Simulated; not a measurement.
# Cu4Mg2, HSE06: a self-consistent calculation at fixed positions

Program: an electronic-structure code (development build), plane waves with its own PAW datasets. The cell matches entry 4124693 of the Crystallography Open Database, at 1.003 times its volume per atom.

## Input

Lengths are in Å, energies in eV and positions fractional. Keys for the starting density, mixing and convergence are left out.

```yaml
crystal:
  lattice:
    - [0.0, 3.4985233, 3.4985233]
    - [3.4985233, 0.0, 3.4985233]
    - [3.4985233, 3.4985233, 0.0]
  atoms:
    - { symbol: Cu, position: [0.625, 0.625, 0.625], spin: 1.0 }
    - { symbol: Cu, position: [0.125, 0.625, 0.625], spin: -1.0 }
    - { symbol: Cu, position: [0.625, 0.625, 0.125], spin: 1.0 }
    - { symbol: Cu, position: [0.625, 0.125, 0.625], spin: -1.0 }
    - { symbol: Mg, position: [0.0, 0.0, 0.0] }
    - { symbol: Mg, position: [0.25, 0.25, 0.25] }
kpoints:
  mp_grid: { grid: [3, 3, 3], shift: [0, 0, 0] }
magnetization:
  spin_polarized: true
scf:
  occupations: { method: fermi_dirac, width: 0.0126 }
hamiltonian:
  pseudopotentials: { kind: paw }
  xc: hse06
basis:
  ecutwfc: 420
```

## Result

The hybrid ran on the mesh above. Its free energy and density were then corrected to a 5×5×5 mesh, by adding the change that a PBE run showed between the two meshes.

- Free energy: -30345.4288 eV per cell, -5057.5715 eV per atom (its zero depends on the PAW datasets)
- Valence electrons: 96
- k-points at the start of the run: 8
- Spin: collinear
- Total spin moment of the cell: about 0.0 μB

Electrons near each atom are the smooth valence density's integral over a sphere (radii in Å: Cu 1.40, Mg 1.40). The spheres may overlap, only waves up to 11 Å⁻¹ are summed, and the values aren't ionic charges. The spin moments are the program's own, from other spheres that don't overlap.

| Atom | Electrons | Spin moment, μB |
|---|---|---|
| Cu 1 | 18.81 | -0.04 |
| Cu 2 | 18.81 | -0.04 |
| Cu 3 | 18.81 | -0.04 |
| Cu 4 | 18.81 | -0.04 |
| Mg 5 | 8.82 | -0.03 |
| Mg 6 | 8.82 | -0.03 |

Long-wave Fourier components of the smooth valence density, as its integral over the cell times exp(-iG·r), in electrons:

| h k l | d, Å | Re | Im |
|---|---|---|---|
| 1 1 1 | 4.040 | -15.1 | -15.1 |
| 0 1 0 | 4.040 | -15.1 | 15.1 |
| 1 0 0 | 4.040 | -15.1 | 15.1 |
| 0 0 1 | 4.040 | -15.1 | 15.1 |
| 1 1 2 | 2.474 | 12.9 | 0.00 |
| 1 -1 0 | 2.474 | 12.9 | 0.00 |
| 0 1 -1 | 2.474 | 12.9 | 0.00 |
| 1 0 -1 | 2.474 | 12.9 | 0.00 |
| 1 2 1 | 2.474 | 12.9 | 0.00 |
| 2 1 1 | 2.474 | 12.9 | 0.00 |
| 1 2 2 | 2.110 | 22.7 | -22.7 |
| 1 -1 1 | 2.110 | 22.7 | -22.7 |
| 1 -1 -1 | 2.110 | 22.7 | 22.7 |
| 2 1 2 | 2.110 | 22.7 | -22.7 |

This state isn't known to be the ground state.
